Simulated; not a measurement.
# InSiTe3, r2SCAN: a self-consistent calculation at fixed positions

Program: an electronic-structure code (development build), plane waves with its own PAW datasets. The cell matches entry 1540884 of the Crystallography Open Database, at 1.018 times its volume per atom.

## Input

Lengths are in Å, energies in eV and positions fractional. Keys for the starting density, mixing and convergence are left out.

```yaml
crystal:
  lattice:
    - [3.541352, 6.1338, 0.0]
    - [-3.541352, 6.1338, 0.0]
    - [0.0, 0.0, 7.142053]
  atoms:
    - { symbol: In, position: [0.3333, 0.3334, 0.4999] }
    - { symbol: Si, position: [0.0, 0.0, 0.3382] }
    - { symbol: Te, position: [0.0, 0.6601, 0.23403] }
    - { symbol: Te, position: [0.3399, 0.0, 0.23403] }
    - { symbol: Te, position: [0.6601, 0.3399, 0.23403] }
kpoints:
  mp_grid: { grid: [3, 3, 3], shift: [0.0, 0.0, 0.0] }
magnetization:
  spin_polarized: false
scf:
  occupations: { method: fermi_dirac }
  lower_state_search: "off"
hamiltonian:
  pseudopotentials: { kind: paw }
  xc: r2scan
basis:
  ecutwfc: 500
```

## Result

- Free energy: -27233.9006 eV per cell, -5446.7801 eV per atom (its zero depends on the PAW datasets)
- Energy extrapolated to zero smearing: -27233.8173 eV per cell
- Valence electrons: 65
- k-points at the start of the run: 14
- Spin: not polarised

Electrons near each atom are the smooth valence density's integral over a sphere (radii in Å: In 1.40, Si 1.40, Te 1.40). The spheres may overlap, only waves up to 11 Å⁻¹ are summed, and the values aren't ionic charges.

| Atom | Electrons |
|---|---|
| In 1 | 11.30 |
| Si 2 | 3.16 |
| Te 3 | 14.05 |
| Te 4 | 14.05 |
| Te 5 | 14.05 |

Long-wave Fourier components of the smooth valence density, as the integral over the cell of the density times exp(-iG·r), in electrons:

| h k l | d, Å | Re | Im |
|---|---|---|---|
| 0 0 1 | 7.142 | -8.82 | -45.5 |
| 0 1 0 | 6.134 | -3.71 | -9.55 |
| 1 0 0 | 6.134 | -3.70 | -9.56 |
| 1 1 0 | 6.134 | -3.70 | 9.56 |
| 0 1 1 | 4.653 | 3.85 | 7.56 |
| 0 1 -1 | 4.653 | 3.82 | 9.66 |
| 1 0 1 | 4.653 | 3.84 | 7.56 |
| 1 0 -1 | 4.653 | 3.81 | 9.66 |
| 1 1 1 | 4.653 | 3.81 | -9.66 |
| 1 1 -1 | 4.653 | 3.84 | -7.56 |
| 0 0 2 | 3.571 | -23.7 | -4.90 |
| 1 -1 0 | 3.541 | -5.91 | -27.7 |
| 1 2 0 | 3.541 | -5.91 | -27.7 |
| 2 1 0 | 3.541 | -5.91 | 27.7 |

This state isn't known to be the ground state.
